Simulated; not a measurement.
# Li3CeTl2, PBE +U: a self-consistent calculation at fixed positions

Program: an electronic-structure code (development build), plane waves with its own PAW datasets. The cell is a known structure type with other elements put in, then strained and with its atoms displaced. It was generated, and needn't be a real material.

## Input

Lengths are in Å, energies in eV and positions fractional. Keys for the starting density, mixing and convergence are left out.

```yaml
crystal:
  lattice:
    - [2.304216, 3.984601, -0.002805]
    - [-2.298329, 3.981202, -8.0e-05]
    - [-0.004355, -0.002661, 7.375863]
  atoms:
    - { symbol: Li, position: [0.288667, 0.348161, 0.668231] }
    - { symbol: Li, position: [0.655918, 0.644851, 0.36088] }
    - { symbol: Li, position: [0.919111, 0.053906, 0.489337] }
    - { symbol: Ce, position: [0.988906, 0.972918, 0.991663] }
    - { symbol: Tl, position: [0.312532, 0.345736, 0.205696] }
    - { symbol: Tl, position: [0.724017, 0.580489, 0.80144] }
kpoints:
  mp_grid: { grid: [5, 5, 3], shift: [0.0, 0.0, 0.5] }
magnetization:
  spin_polarized: true
scf:
  occupations: { method: gaussian, width: 0.016 }
hamiltonian:
  pseudopotentials: { kind: paw }
  xc: pbe
  hubbard: { projectors: atomic, sites: [{ species: Ce, l: f, u_eff: 5.69 }] }
basis:
  ecutwfc: 420
```

## Result

- Free energy: -30077.3353 eV per cell, -5012.8892 eV per atom (its zero depends on the PAW datasets)
- Energy extrapolated to zero smearing: -30077.3351 eV per cell
- Valence electrons: 47
- k-points at the start of the run: 38
- Spin: collinear
- Total spin moment of the cell: about 1.2 μB

Electrons near each atom are the smooth valence density's integral over a sphere (radii in Å: Li 1.40, Ce 1.40, Tl 1.40). The spheres may overlap, only waves up to 11 Å⁻¹ are summed, and the values aren't ionic charges. The spin moments are the program's own, from other spheres that don't overlap.

| Atom | Electrons | Spin moment, μB |
|---|---|---|
| Li 1 | 2.73 | 0.00 |
| Li 2 | 2.61 | 0.00 |
| Li 3 | 2.53 | 0.00 |
| Ce 4 | 9.45 | 0.99 |
| Tl 5 | 11.42 | 0.01 |
| Tl 6 | 11.51 | 0.01 |

Eigenvalues of the Hubbard occupation matrices (spin up; spin down):

- Ce 4 4f: 0.00 0.00 0.01 0.01 0.01 0.01 0.99; 0.00 0.00 0.01 0.01 0.01 0.01 0.01

Long-wave Fourier components of the smooth valence density, as its integral over the cell times exp(-iG·r), in electrons:

| h k l | d, Å | Re | Im |
|---|---|---|---|
| 0 0 1 | 7.376 | 11.2 | 0.48 |
| 1 0 0 | 3.988 | 2.03 | 1.78 |
| 1 1 0 | 3.983 | -1.29 | 0.64 |
| 0 1 0 | 3.983 | -6.78 | -2.67 |
| 0 0 2 | 3.688 | -7.17 | 1.79 |
| 1 0 -1 | 3.510 | 15.3 | -2.55 |
| 1 0 1 | 3.506 | -7.97 | 2.15 |
| 1 1 -1 | 3.506 | -8.23 | -0.19 |
| 0 1 1 | 3.505 | -5.86 | -1.36 |
| 1 1 1 | 3.503 | 13.4 | 2.08 |
| 0 1 -1 | 3.503 | 9.06 | 3.03 |
| 1 0 -2 | 2.709 | 18.0 | 1.02 |
| 1 1 -2 | 2.707 | 1.68 | -0.55 |
| 0 1 2 | 2.707 | 6.18 | 1.53 |

This state isn't known to be the ground state. An open f shell has many self-consistent states, and a run often ends in a higher one.
